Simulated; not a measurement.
# SrFeO2, r2SCANh: a self-consistent calculation at fixed positions

Program: an electronic-structure code (development build), plane waves with its own PAW datasets. The cell is strained, with displaced atoms. It was generated, and needn't be a real material.

## Input

Lengths are in Å, energies in eV and positions fractional. Keys for the starting density, mixing and convergence are left out.

```yaml
crystal:
  lattice:
    - [4.128568, -0.042308, 0.00918]
    - [-0.042308, 4.097485, 0.027378]
    - [0.007993, 0.023837, 3.497657]
  atoms:
    - { symbol: Sr, position: [0.539874, 0.447348, 0.505142] }
    - { symbol: Fe, position: [0.030278, 0.992736, 0.010397], spin: 4.0 }
    - { symbol: O, position: [0.455784, 0.960744, 0.005547] }
    - { symbol: O, position: [0.996806, 0.471831, 0.021805] }
kpoints:
  mp_grid: { grid: [3, 3, 3], shift: [0, 0, 0] }
magnetization:
  spin_polarized: true
scf:
  occupations: { method: fermi_dirac, width: 0.0309 }
hamiltonian:
  pseudopotentials: { kind: paw }
  xc: r2scanh
basis:
  ecutwfc: 500
```

## Result

The hybrid ran on the mesh above. Its free energy and density were then corrected to a 4×5×5 mesh, by adding the change that an r2SCAN run showed between the two meshes.

- Free energy: -9180.1664 eV per cell, -2295.0416 eV per atom (its zero depends on the PAW datasets)
- Valence electrons: 38
- k-points at the start of the run: 14
- Spin: collinear
- Total spin moment of the cell: about 3.9 μB

Electrons near each atom are the smooth valence density's integral over a sphere (radii in Å: Sr 1.40, Fe 1.40, O 0.95). The spheres may overlap, only waves up to 11 Å⁻¹ are summed, and the values aren't ionic charges. The spin moments are the program's own, from other spheres that don't overlap.

| Atom | Electrons | Spin moment, μB |
|---|---|---|
| Sr 1 | 8.05 | -0.01 |
| Fe 2 | 15.83 | 3.23 |
| O 3 | 5.74 | 0.18 |
| O 4 | 5.70 | 0.15 |

Long-wave Fourier components of the smooth valence density, as the integral over the cell of the density times exp(-iG·r), in electrons:

| h k l | d, Å | Re | Im |
|---|---|---|---|
| 1 0 0 | 4.128 | 6.86 | -2.28 |
| 0 1 0 | 4.097 | 6.92 | -1.11 |
| 0 0 1 | 3.497 | 16.5 | -1.47 |
| 1 -1 0 | 2.938 | 5.69 | -4.57 |
| 1 1 0 | 2.878 | 7.16 | -4.40 |
| 0 1 1 | 2.678 | 14.2 | 1.68 |
| 1 0 1 | 2.675 | 14.1 | -5.27 |
| 1 0 -1 | 2.662 | 14.4 | -2.78 |
| 0 1 -1 | 2.642 | 14.0 | 2.41 |
| 1 -1 -1 | 2.257 | -0.46 | -0.17 |
| 1 -1 1 | 2.243 | -0.47 | 0.00 |
| 1 1 1 | 2.236 | -0.49 | -3.95 |
| 1 1 -1 | 2.208 | 0.05 | -4.03 |
| 2 0 0 | 2.064 | 16.2 | -2.63 |

This state isn't known to be the ground state. The atoms' spin moments are those before the correction to the finer mesh. A hybrid can settle in a wrong state on a partly filled d or f shell, so these values are doubtful.
